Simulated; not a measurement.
# Co2B2, PBE with spin-orbit coupling: a self-consistent calculation at fixed positions

Program: an electronic-structure code (development build), plane waves with its own PAW datasets. The cell is a crystal's, with a point defect. It was generated, and needn't be a real material.

## Input

Lengths are in Å, energies in eV and positions fractional. Keys for the starting density, mixing and convergence are left out.

```yaml
crystal:
  lattice:
    - [0.003235, 3.600421, 0.003112]
    - [3.591892, 0.003235, 0.001922]
    - [1.794951, 1.797598, -4.886031]
  atoms:
    - { symbol: Co, position: [0.76298, 0.250412, 0.498522], spin: 3, spin_axis: [0.32594, 0.32642, -0.88725] }
    - { symbol: Co, position: [0.235802, 0.681439, 0.489202], spin: 3, spin_axis: [0.32594, 0.32642, -0.88725] }
    - { symbol: B, position: [0.272975, 0.342208, 0.266782] }
    - { symbol: B, position: [0.552805, 0.599613, 0.784715] }
kpoints:
  mp_grid: { grid: [5, 5, 4], shift: [0.5, 0.0, 0.5] }
magnetization:
  noncollinear: true
  spin_orbit: true
scf:
  occupations: { method: cold, width: 0.136 }
hamiltonian:
  pseudopotentials: { kind: paw_fr }
  xc: pbe
basis:
  ecutwfc: 420
```

## Result

- Free energy: -10560.2073 eV per cell, -2640.0518 eV per atom (its zero depends on the PAW datasets)
- Energy extrapolated to zero smearing: -10560.2066 eV per cell
- Valence electrons: 40
- k-points at the start of the run: 100
- Spin: spinor wavefunctions
- Total spin moment of the cell: about (1.0, -0.6, -1.1) μB

Electrons near each atom are the smooth valence density's integral over a sphere (radii in Å: Co 1.39, B 1.15). The spheres may overlap, only waves up to 11 Å⁻¹ are summed, and the values aren't ionic charges. The spin moments are the program's own, under a smooth weight round each atom that overlaps its neighbours', so an atom can show some of a neighbour's spin and they needn't add up to the total.

| Atom | Electrons | Spin moment (x, y, z), μB |
|---|---|---|
| Co 1 | 16.92 | 0.59, -0.31, -0.63 |
| Co 2 | 16.81 | 0.64, -0.35, -0.67 |
| B 3 | 2.82 | -0.02, 0.01, 0.02 |
| B 4 | 2.31 | -0.07, 0.04, 0.08 |

Long-wave Fourier components of the smooth valence density, as the integral over the cell of the density times exp(-iG·r), in electrons:

| h k l | d, Å | Re | Im |
|---|---|---|---|
| 0 0 1 | 4.888 | -29.6 | -1.23 |
| 1 0 0 | 3.381 | 0.74 | -1.05 |
| 1 0 1 | 3.377 | -5.32 | -1.03 |
| 0 1 0 | 3.373 | -7.64 | -1.64 |
| 0 1 1 | 3.370 | 4.02 | 1.64 |
| 1 1 1 | 2.545 | -19.3 | -4.44 |
| 1 -1 0 | 2.541 | -20.4 | 5.48 |
| 0 0 2 | 2.444 | 20.7 | 2.25 |
| 1 0 -1 | 2.418 | -0.31 | 0.90 |
| 0 1 -1 | 2.415 | 5.25 | 1.06 |
| 1 0 2 | 2.414 | 4.14 | 0.60 |
| 0 1 2 | 2.412 | -4.66 | -1.85 |
| 1 1 0 | 2.259 | 19.4 | 4.19 |
| 1 1 2 | 2.256 | 19.0 | 5.72 |

This state isn't known to be the ground state.
